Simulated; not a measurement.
# Au3Y2In3, PBE with spin-orbit coupling: a self-consistent calculation at fixed positions

Program: an electronic-structure code (development build), plane waves with its own PAW datasets. The cell is a crystal's, with a point defect. It was generated, and needn't be a real material.

## Input

Lengths are in Å, energies in eV and positions fractional. Keys for the starting density, mixing and convergence are left out.

```yaml
crystal:
  lattice:
    - [3.810361, 6.575015, 0.01805]
    - [-3.848348, 6.596947, -0.047611]
    - [0.033355, -0.00867, 3.89514]
  atoms:
    - { symbol: Au, position: [0.327958, 0.348559, 0.981267] }
    - { symbol: Au, position: [0.674515, 0.67258, 0.983748] }
    - { symbol: "Y", position: [0.598287, 0.415383, 0.522153] }
    - { symbol: "Y", position: [0.427874, 0.983174, 0.497272] }
    - { symbol: Au, position: [0.012353, 0.999173, 0.509032] }
    - { symbol: In, position: [0.267298, 0.731242, 0.990233] }
    - { symbol: In, position: [0.763276, 0.020441, 0.048283] }
    - { symbol: In, position: [0.009207, 0.234407, 0.007927] }
kpoints:
  mp_grid: { grid: [3, 3, 5], shift: [0.5, 0.5, 0.0] }
magnetization:
  noncollinear: true
  spin_orbit: true
scf:
  occupations: { method: fermi_dirac }
hamiltonian:
  pseudopotentials: { kind: paw_fr }
  xc: pbe
basis:
  ecutwfc: 420
```

## Result

- Free energy: -64061.9463 eV per cell, -8007.7433 eV per atom (its zero depends on the PAW datasets)
- Energy extrapolated to zero smearing: -64061.8734 eV per cell
- Valence electrons: 118
- k-points at the start of the run: 23
- Spin: spinor wavefunctions, with every site's spin moment under 0.01 μB

Electrons near each atom are the smooth valence density's integral over a sphere (radii in Å: Au 1.40, Y 1.40, In 1.40). The spheres may overlap, only waves up to 11 Å⁻¹ are summed, and the values aren't ionic charges.

| Atom | Electrons |
|---|---|
| Au 1 | 17.84 |
| Au 2 | 17.87 |
| Y 3 | 8.88 |
| Y 4 | 8.84 |
| Au 5 | 18.12 |
| In 6 | 11.59 |
| In 7 | 11.61 |
| In 8 | 11.60 |

Long-wave Fourier components of the smooth valence density, as its integral over the cell times exp(-iG·r), in electrons:

| h k l | d, Å | Re | Im |
|---|---|---|---|
| 0 1 0 | 6.637 | 11.4 | -3.84 |
| 1 0 0 | 6.604 | -3.28 | -0.54 |
| 1 1 0 | 6.586 | 15.1 | -5.66 |
| 0 0 1 | 3.895 | 27.6 | 2.12 |
| 1 -1 0 | 3.829 | 30.3 | 12.2 |
| 1 2 0 | 3.818 | 23.2 | 4.37 |
| 2 1 0 | 3.800 | 30.1 | -9.83 |
| 0 1 -1 | 3.384 | -18.6 | 6.24 |
| 1 0 1 | 3.373 | -4.05 | -2.38 |
| 1 1 -1 | 3.359 | -18.1 | 4.78 |
| 1 1 1 | 3.346 | -14.4 | 5.13 |
| 1 0 -1 | 3.337 | -9.37 | 1.33 |
| 0 1 1 | 3.334 | -19.9 | -2.09 |
| 0 2 0 | 3.318 | 1.80 | 2.27 |

This state isn't known to be the ground state.
